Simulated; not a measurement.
# TeAs, PBE: a self-consistent calculation at fixed positions

Program: an electronic-structure code (development build), plane waves with its own PAW datasets. The cell is a known structure type with other elements put in, at an estimated volume. It was generated, and needn't be a real material.

## Input

Lengths are in Å, energies in eV and positions fractional. Keys for the starting density, mixing and convergence are left out.

```yaml
crystal:
  lattice:
    - [0.0, 3.03539, 3.03539]
    - [3.03539, 0.0, 3.03539]
    - [3.03539, 3.03539, 0.0]
  atoms:
    - { symbol: Te, position: [0.5, 0.5, 0.5] }
    - { symbol: As, position: [0.0, 0.0, 0.0] }
kpoints:
  mp_grid: { grid: [5, 5, 5], shift: [0.0, 0.0, 0.0] }
magnetization:
  spin_polarized: false
scf:
  occupations: { method: fermi_dirac }
  lower_state_search: "off"
hamiltonian:
  pseudopotentials: { kind: paw }
  xc: pbe
basis:
  ecutwfc: 420
```

## Result

- Free energy: -11835.8650 eV per cell, -5917.9325 eV per atom (its zero depends on the PAW datasets)
- Energy extrapolated to zero smearing: -11835.8433 eV per cell
- Valence electrons: 31
- k-points at the start of the run: 10
- Spin: not polarised

Electrons near each atom are the smooth valence density's integral over a sphere (radii in Å: Te 1.40, As 1.40). The spheres may overlap, only waves up to 11 Å⁻¹ are summed, and the values aren't ionic charges.

| Atom | Electrons |
|---|---|
| Te 1 | 13.93 |
| As 2 | 13.70 |

Long-wave Fourier components of the smooth valence density, as its integral over the cell times exp(-iG·r), in electrons:

| h k l | d, Å | Re | Im |
|---|---|---|---|
| 0 1 0 | 3.505 | 0.40 | 0.00 |
| 1 0 0 | 3.505 | 0.40 | 0.00 |
| 0 0 1 | 3.505 | 0.40 | 0.00 |
| 1 1 1 | 3.505 | 0.40 | 0.00 |
| 0 1 1 | 3.035 | 19.5 | 0.00 |
| 1 0 1 | 3.035 | 19.5 | 0.00 |
| 1 1 0 | 3.035 | 19.5 | 0.00 |
| 1 -1 0 | 2.146 | 14.2 | 0.00 |
| 0 1 -1 | 2.146 | 14.2 | 0.00 |
| 1 0 -1 | 2.146 | 14.2 | 0.00 |
| 1 2 1 | 2.146 | 14.2 | 0.00 |
| 2 1 1 | 2.146 | 14.2 | 0.00 |
| 1 1 2 | 2.146 | 14.2 | 0.00 |
| 1 -1 1 | 1.830 | 1.20 | 0.00 |

This state isn't known to be the ground state.
